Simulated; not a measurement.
# Rb2SnBr6, r2SCAN: a self-consistent calculation at fixed positions

Program: an electronic-structure code (development build), plane waves with its own PAW datasets. The cell is a known structure type with other elements put in, then strained and with its atoms displaced. It was generated, and needn't be a real material.

## Input

Lengths are in Å, energies in eV and positions fractional. Keys for the starting density, mixing and convergence are left out.

```yaml
crystal:
  lattice:
    - [-0.019087, 5.363162, 5.261874]
    - [5.445933, -0.078386, 5.321173]
    - [5.407081, 5.383607, -0.039533]
  atoms:
    - { symbol: Rb, position: [0.254, 0.26409, 0.260039] }
    - { symbol: Rb, position: [0.745984, 0.733815, 0.774525] }
    - { symbol: Sn, position: [0.00691, 0.026616, 0.97192] }
    - { symbol: Br, position: [0.759843, 0.240484, 0.232366] }
    - { symbol: Br, position: [0.234226, 0.751984, 0.255731] }
    - { symbol: Br, position: [0.268049, 0.755053, 0.782302] }
    - { symbol: Br, position: [0.753191, 0.233135, 0.761449] }
    - { symbol: Br, position: [0.266286, 0.243971, 0.745621] }
    - { symbol: Br, position: [0.771547, 0.778233, 0.219162] }
kpoints:
  mp_grid: { grid: [3, 3, 3], shift: [0.0, 0.0, 0.5] }
magnetization:
  spin_polarized: false
scf:
  occupations: { method: fermi_dirac, width: 0.0137 }
  lower_state_search: "off"
hamiltonian:
  pseudopotentials: { kind: paw }
  xc: r2scan
basis:
  ecutwfc: 500
```

## Result

- Free energy: -29363.9487 eV per cell, -3262.6610 eV per atom (its zero depends on the PAW datasets)
- Energy extrapolated to zero smearing: -29363.9487 eV per cell
- Valence electrons: 74
- k-points at the start of the run: 14
- Spin: not polarised

Electrons near each atom are the smooth valence density's integral over a sphere (radii in Å: Rb 1.40, Sn 1.40, Br 1.40). The spheres may overlap, only waves up to 11 Å⁻¹ are summed, and the values aren't ionic charges.

| Atom | Electrons |
|---|---|
| Rb 1 | 7.43 |
| Rb 2 | 7.43 |
| Sn 3 | 12.22 |
| Br 4 | 6.12 |
| Br 5 | 6.09 |
| Br 6 | 6.14 |
| Br 7 | 6.13 |
| Br 8 | 6.12 |
| Br 9 | 6.13 |

Long-wave Fourier components of the smooth valence density, as the integral over the cell of the density times exp(-iG·r), in electrons:

| h k l | d, Å | Re | Im |
|---|---|---|---|
| 0 1 0 | 6.287 | 12.8 | -1.86 |
| 0 0 1 | 6.228 | 15.3 | 1.85 |
| 1 0 0 | 6.194 | 12.0 | -0.51 |
| 1 1 1 | 6.166 | 16.1 | -0.89 |
| 0 1 1 | 5.436 | 8.93 | 2.17 |
| 1 0 1 | 5.412 | 8.26 | 1.64 |
| 1 1 0 | 5.311 | 8.57 | -0.32 |
| 1 -1 0 | 3.856 | 11.9 | 1.64 |
| 0 1 -1 | 3.826 | 11.5 | -0.92 |
| 1 1 2 | 3.815 | 12.3 | 0.82 |
| 1 2 1 | 3.805 | 12.0 | -0.27 |
| 1 0 -1 | 3.792 | 11.9 | 2.02 |
| 2 1 1 | 3.756 | 11.4 | -2.39 |
| 0 2 1 | 3.288 | 9.74 | -1.44 |

This state isn't known to be the ground state.
